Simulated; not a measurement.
# Rh4Sm4, PBE +U: a self-consistent calculation at fixed positions

Program: an electronic-structure code (development build), plane waves with its own PAW datasets. The cell is a known structure type with other elements put in, at an estimated volume. It was generated, and needn't be a real material.

## Input

Lengths are in Å, energies in eV and positions fractional. Keys for the starting density, mixing and convergence are left out.

```yaml
crystal:
  lattice:
    - [6.36106449, 0.0, 0.0]
    - [0.0, 5.97837646, 0.0]
    - [0.0, 0.0, 3.89317689]
  atoms:
    - { symbol: Rh, position: [0.192, 0.01, 0.25] }
    - { symbol: Rh, position: [0.808, 0.99, 0.75] }
    - { symbol: Rh, position: [0.692, 0.49, 0.75] }
    - { symbol: Rh, position: [0.308, 0.51, 0.25] }
    - { symbol: Sm, position: [0.59, 0.195, 0.25] }
    - { symbol: Sm, position: [0.41, 0.805, 0.75] }
    - { symbol: Sm, position: [0.09, 0.305, 0.75] }
    - { symbol: Sm, position: [0.91, 0.695, 0.25] }
kpoints:
  mp_grid: { grid: [3, 3, 5], shift: [0.0, 0.5, 0.0] }
magnetization:
  spin_polarized: true
scf:
  occupations: { method: fermi_dirac }
hamiltonian:
  pseudopotentials: { kind: paw }
  xc: pbe
  hubbard:
    projectors: all-electron-ortho-atomic
    sites: [{ species: Sm, l: f, u_eff: 2.05 }]
basis:
  ecutwfc: 420
```

## Result

- Free energy: -58587.4893 eV per cell, -7323.4362 eV per atom (its zero depends on the PAW datasets)
- Energy extrapolated to zero smearing: -58587.3415 eV per cell
- Valence electrons: 132
- k-points at the start of the run: 23 (the crystal's symmetry wasn't imposed)
- Spin: collinear
- Total spin moment of the cell: about 22.0 μB

Electrons near each atom are the smooth valence density's integral over a sphere (radii in Å: Rh 1.40, Sm 1.40). The spheres may overlap, only waves up to 11 Å⁻¹ are summed, and the values aren't ionic charges. The spin moments are the program's own, from other spheres that don't overlap.

| Atom | Electrons | Spin moment, μB |
|---|---|---|
| Rh 1 | 16.59 | -0.10 |
| Rh 2 | 16.59 | -0.10 |
| Rh 3 | 16.59 | -0.10 |
| Rh 4 | 16.59 | -0.10 |
| Sm 5 | 14.18 | 5.28 |
| Sm 6 | 14.18 | 5.28 |
| Sm 7 | 14.18 | 5.28 |
| Sm 8 | 14.18 | 5.28 |

Long-wave Fourier components of the smooth valence density, as its integral over the cell times exp(-iG·r), in electrons:

| h k l | d, Å | Re | Im |
|---|---|---|---|
| 1 1 0 | 4.356 | 6.03 | 0.00 |
| 1 -1 0 | 4.356 | 6.03 | 0.00 |
| 1 0 1 | 3.321 | -23.1 | 0.00 |
| 1 0 -1 | 3.321 | 23.1 | 0.00 |
| 2 0 0 | 3.180 | -18.1 | 0.00 |
| 0 2 0 | 2.989 | 15.9 | 0.00 |
| 1 1 1 | 2.903 | 25.9 | 0.00 |
| 1 1 -1 | 2.903 | -25.9 | 0.00 |
| 1 -1 1 | 2.903 | -25.9 | 0.00 |
| 1 -1 -1 | 2.903 | 25.9 | 0.00 |
| 2 1 0 | 2.808 | -29.5 | 0.00 |
| 2 -1 0 | 2.808 | 29.5 | 0.00 |
| 1 2 0 | 2.705 | 6.13 | 0.00 |
| 1 -2 0 | 2.705 | -6.13 | 0.00 |

This state isn't known to be the ground state. An open f shell has many self-consistent states, and a run often ends in a higher one.
